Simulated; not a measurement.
# Rh4O8H4, a composed functional: a self-consistent calculation at fixed positions

Program: an electronic-structure code (development build), plane waves with its own PAW datasets. The cell is a known structure type with other elements put in, then strained and with its atoms displaced. It was generated, and needn't be a real material.

## Input

Lengths are in Å, energies in eV and positions fractional. Keys for the starting density, mixing and convergence are left out.

```yaml
crystal:
  lattice:
    - [5.525765, 0.096226, -0.028666]
    - [0.095736, 5.283666, -0.042007]
    - [-2.307072, -0.078178, 4.761026]
  atoms:
    - { symbol: Rh, position: [0.760851, 0.009433, 0.760068] }
    - { symbol: Rh, position: [0.240777, 0.50998, 0.74371] }
    - { symbol: Rh, position: [0.234515, 0.99909, 0.257362] }
    - { symbol: Rh, position: [0.761494, 0.498305, 0.250512] }
    - { symbol: O, position: [0.870609, 0.131792, 0.108021] }
    - { symbol: O, position: [0.12545, 0.644612, 0.358902] }
    - { symbol: O, position: [0.128524, 0.889719, 0.869603] }
    - { symbol: O, position: [0.863856, 0.38916, 0.612107] }
    - { symbol: O, position: [0.373933, 0.120283, 0.634329] }
    - { symbol: O, position: [0.633277, 0.621334, 0.881083] }
    - { symbol: O, position: [0.612769, 0.884681, 0.373832] }
    - { symbol: O, position: [0.373559, 0.369937, 0.133233] }
    - { symbol: H, position: [0.27186, 0.027676, 0.71882] }
    - { symbol: H, position: [0.720685, 0.539803, 0.776112] }
    - { symbol: H, position: [0.724627, 0.975566, 0.286398] }
    - { symbol: H, position: [0.296931, 0.473036, 0.235305] }
kpoints:
  mp_grid: { grid: [4, 4, 4], shift: [0.0, 0.0, 0.5] }
magnetization:
  spin_polarized: false
scf:
  occupations: { method: fermi_dirac }
  lower_state_search: "off"
hamiltonian:
  pseudopotentials: { kind: paw }
  xc:
    exchange: { pbe: { weight: 1.0, kappa: 0.671, mu: 0.1699 } }
    correlation: pbe
basis:
  ecutwfc: 420
```

## Result

- Free energy: -30015.0085 eV per cell, -1875.9380 eV per atom (its zero depends on the PAW datasets)
- Energy extrapolated to zero smearing: -30014.9591 eV per cell
- Valence electrons: 120
- k-points at the start of the run: 32
- Spin: not polarised

Electrons near each atom are the smooth valence density's integral over a sphere (radii in Å: Rh 1.40, O 0.95, H 0.66). The spheres may overlap, only waves up to 11 Å⁻¹ are summed, and the values aren't ionic charges.

| Atom | Electrons |
|---|---|
| Rh 1 | 17.10 |
| Rh 2 | 16.52 |
| Rh 3 | 16.96 |
| Rh 4 | 16.90 |
| O 5 | 5.80 |
| O 6 | 5.65 |
| O 7 | 5.69 |
| O 8 | 5.70 |
| O 9 | 5.90 |
| O 10 | 5.91 |
| O 11 | 5.85 |
| O 12 | 5.85 |
| H 13 | 0.99 |
| H 14 | 1.08 |
| H 15 | 0.86 |
| H 16 | 1.08 |

Long-wave Fourier components of the smooth valence density, as its integral over the cell times exp(-iG·r), in electrons:

| h k l | d, Å | Re | Im |
|---|---|---|---|
| 0 1 0 | 5.281 | 0.70 | -0.03 |
| 1 0 0 | 4.959 | 3.12 | 0.11 |
| 0 0 1 | 4.749 | 0.09 | -0.28 |
| 1 0 -1 | 4.583 | 0.90 | 2.44 |
| 1 1 0 | 3.661 | 1.91 | -0.94 |
| 1 -1 0 | 3.571 | -1.39 | -1.85 |
| 0 1 -1 | 3.559 | 0.27 | -1.45 |
| 1 1 -1 | 3.529 | 44.0 | 0.09 |
| 0 1 1 | 3.504 | 0.61 | 0.02 |
| 1 -1 -1 | 3.397 | 44.2 | 1.93 |
| 1 0 1 | 2.858 | 0.01 | 1.38 |
| 2 0 -1 | 2.750 | 0.61 | 1.25 |
| 1 0 -2 | 2.642 | -0.21 | 2.46 |
| 0 2 0 | 2.640 | 40.2 | -2.12 |

This state isn't known to be the ground state.
